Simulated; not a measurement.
# PdCrS2, a composed functional: a self-consistent calculation at fixed positions

Program: an electronic-structure code (development build), plane waves with its own PAW datasets. The cell is a known structure type with other elements put in, then strained and with its atoms displaced. It was generated, and needn't be a real material.

## Input

Lengths are in Å, energies in eV and positions fractional. Keys for the starting density, mixing and convergence are left out.

```yaml
crystal:
  lattice:
    - [1.728228, 3.029457, -0.017766]
    - [-1.74567, 3.039527, -0.013019]
    - [-1.749608, 0.980013, 7.133587]
  atoms:
    - { symbol: Pd, position: [0.867403, 0.246711, 0.505319], spin: 1.0 }
    - { symbol: Cr, position: [0.325954, 0.353249, 0.971594], spin: -3.0 }
    - { symbol: S, position: [0.973393, 0.100746, 0.833446] }
    - { symbol: S, position: [0.703217, 0.563195, 0.161084] }
kpoints:
  mp_grid: { grid: [4, 4, 2], shift: [0, 0, 0] }
magnetization:
  spin_polarized: true
scf:
  occupations: { method: fermi_dirac }
hamiltonian:
  pseudopotentials: { kind: paw }
  xc:
    exchange: pbe
    correlation: pbe
    exx: [{ coeff: 0.2, omega: 0.531 }, { coeff: 0.103 }]
basis:
  ecutwfc: 420
```

## Result

The hybrid ran on the mesh above. Its free energy and density were then corrected to a 6×6×3 mesh, by adding the change that a PBE run showed between the two meshes.

- Free energy: -12158.2949 eV per cell, -3039.5737 eV per atom (its zero depends on the PAW datasets)
- Valence electrons: 44
- k-points at the start of the run: 20
- Spin: collinear
- Total spin moment of the cell: about -2.5 μB

Electrons near each atom are the smooth valence density's integral over a sphere (radii in Å: Pd 1.40, Cr 1.40, S 1.32). The spheres may overlap, only waves up to 11 Å⁻¹ are summed, and the values aren't ionic charges. The spin moments are the program's own, from other spheres that don't overlap.

| Atom | Electrons | Spin moment, μB |
|---|---|---|
| Pd 1 | 17.07 | 0.18 |
| Cr 2 | 13.78 | -2.56 |
| S 3 | 5.71 | 0.08 |
| S 4 | 5.42 | 0.07 |

Long-wave Fourier components of the smooth valence density, as its integral over the cell times exp(-iG·r), in electrons:

| h k l | d, Å | Re | Im |
|---|---|---|---|
| 0 0 1 | 7.136 | 1.44 | 2.89 |
| 0 0 2 | 3.568 | 19.6 | 2.59 |
| 1 1 0 | 3.009 | 6.84 | -2.98 |
| 0 1 1 | 2.992 | -2.11 | 6.89 |
| 1 0 0 | 2.975 | 5.31 | 3.18 |
| 1 1 1 | 2.912 | -13.8 | 15.5 |
| 0 1 0 | 2.911 | -5.58 | -19.2 |
| 1 0 -1 | 2.901 | -13.7 | -17.1 |
| 1 1 -1 | 2.651 | -8.62 | 11.5 |
| 0 1 2 | 2.629 | -1.23 | -15.2 |
| 1 0 1 | 2.614 | -7.68 | -12.1 |
| 0 1 -1 | 2.472 | -8.09 | 1.57 |
| 1 0 -2 | 2.470 | -1.82 | -0.56 |
| 1 1 2 | 2.464 | -0.45 | 1.31 |

This state isn't known to be the ground state.
